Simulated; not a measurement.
# Hg2In4S8, r2SCAN: a self-consistent calculation at fixed positions

Program: an electronic-structure code (development build), plane waves with its own PAW datasets. The cell is strained, with displaced atoms. It was generated, and needn't be a real material.

## Input

Lengths are in Å, energies in eV and positions fractional. Keys for the starting density, mixing and convergence are left out.

```yaml
crystal:
  lattice:
    - [0.016526, 5.463602, 5.301251]
    - [5.399008, -0.049965, 5.367742]
    - [5.35621, 5.487295, -0.007167]
  atoms:
    - { symbol: Hg, position: [0.003996, 0.006782, 0.98837] }
    - { symbol: Hg, position: [0.237682, 0.246836, 0.25474] }
    - { symbol: In, position: [0.622506, 0.622732, 0.626727] }
    - { symbol: In, position: [0.12902, 0.620517, 0.630134] }
    - { symbol: In, position: [0.634264, 0.620249, 0.12102] }
    - { symbol: In, position: [0.626487, 0.122154, 0.63059] }
    - { symbol: S, position: [0.378718, 0.392031, 0.390626] }
    - { symbol: S, position: [0.403567, 0.870272, 0.86772] }
    - { symbol: S, position: [0.378877, 0.390404, 0.834845] }
    - { symbol: S, position: [0.862528, 0.414801, 0.860123] }
    - { symbol: S, position: [0.831137, 0.392293, 0.384919] }
    - { symbol: S, position: [0.863953, 0.862336, 0.856244] }
    - { symbol: S, position: [0.383261, 0.845436, 0.383354] }
    - { symbol: S, position: [0.865889, 0.860826, 0.41171] }
kpoints:
  mp_grid: { grid: [3, 3, 3], shift: [0.0, 0.0, 0.5] }
magnetization:
  spin_polarized: false
scf:
  occupations: { method: methfessel_paxton, width: 0.0273 }
  lower_state_search: "off"
hamiltonian:
  pseudopotentials: { kind: paw }
  xc: r2scan
basis:
  ecutwfc: 500
```

## Result

- Free energy: -57357.9479 eV per cell, -4096.9963 eV per atom (its zero depends on the PAW datasets)
- Energy extrapolated to zero smearing: -57357.9479 eV per cell
- Valence electrons: 140
- k-points at the start of the run: 14
- Spin: not polarised

Electrons near each atom are the smooth valence density's integral over a sphere (radii in Å: Hg 1.40, In 1.40, S 1.32). The spheres may overlap, only waves up to 11 Å⁻¹ are summed, and the values aren't ionic charges.

| Atom | Electrons |
|---|---|
| Hg 1 | 18.55 |
| Hg 2 | 18.55 |
| In 3 | 11.44 |
| In 4 | 11.54 |
| In 5 | 11.47 |
| In 6 | 11.47 |
| S 7 | 5.39 |
| S 8 | 5.42 |
| S 9 | 5.44 |
| S 10 | 5.44 |
| S 11 | 5.45 |
| S 12 | 5.44 |
| S 13 | 5.40 |
| S 14 | 5.38 |

Long-wave Fourier components of the smooth valence density, as the integral over the cell of the density times exp(-iG·r), in electrons:

| h k l | d, Å | Re | Im |
|---|---|---|---|
| 0 1 0 | 6.298 | -1.35 | 0.31 |
| 0 0 1 | 6.231 | -1.21 | 3.39 |
| 1 1 1 | 6.222 | -3.51 | -1.24 |
| 1 0 0 | 6.195 | 0.77 | 0.36 |
| 1 0 1 | 5.500 | 0.54 | 0.14 |
| 0 1 1 | 5.369 | 0.03 | 0.58 |
| 1 1 0 | 5.338 | -0.36 | -2.68 |
| 0 1 -1 | 3.857 | 30.1 | -0.66 |
| 1 -1 0 | 3.851 | 30.0 | 0.54 |
| 1 1 2 | 3.833 | 30.2 | 0.00 |
| 1 2 1 | 3.806 | 30.0 | 0.78 |
| 2 1 1 | 3.805 | 29.8 | 0.91 |
| 1 0 -1 | 3.765 | 29.5 | 0.89 |
| 1 -1 1 | 3.320 | 23.0 | -23.8 |

This state isn't known to be the ground state.
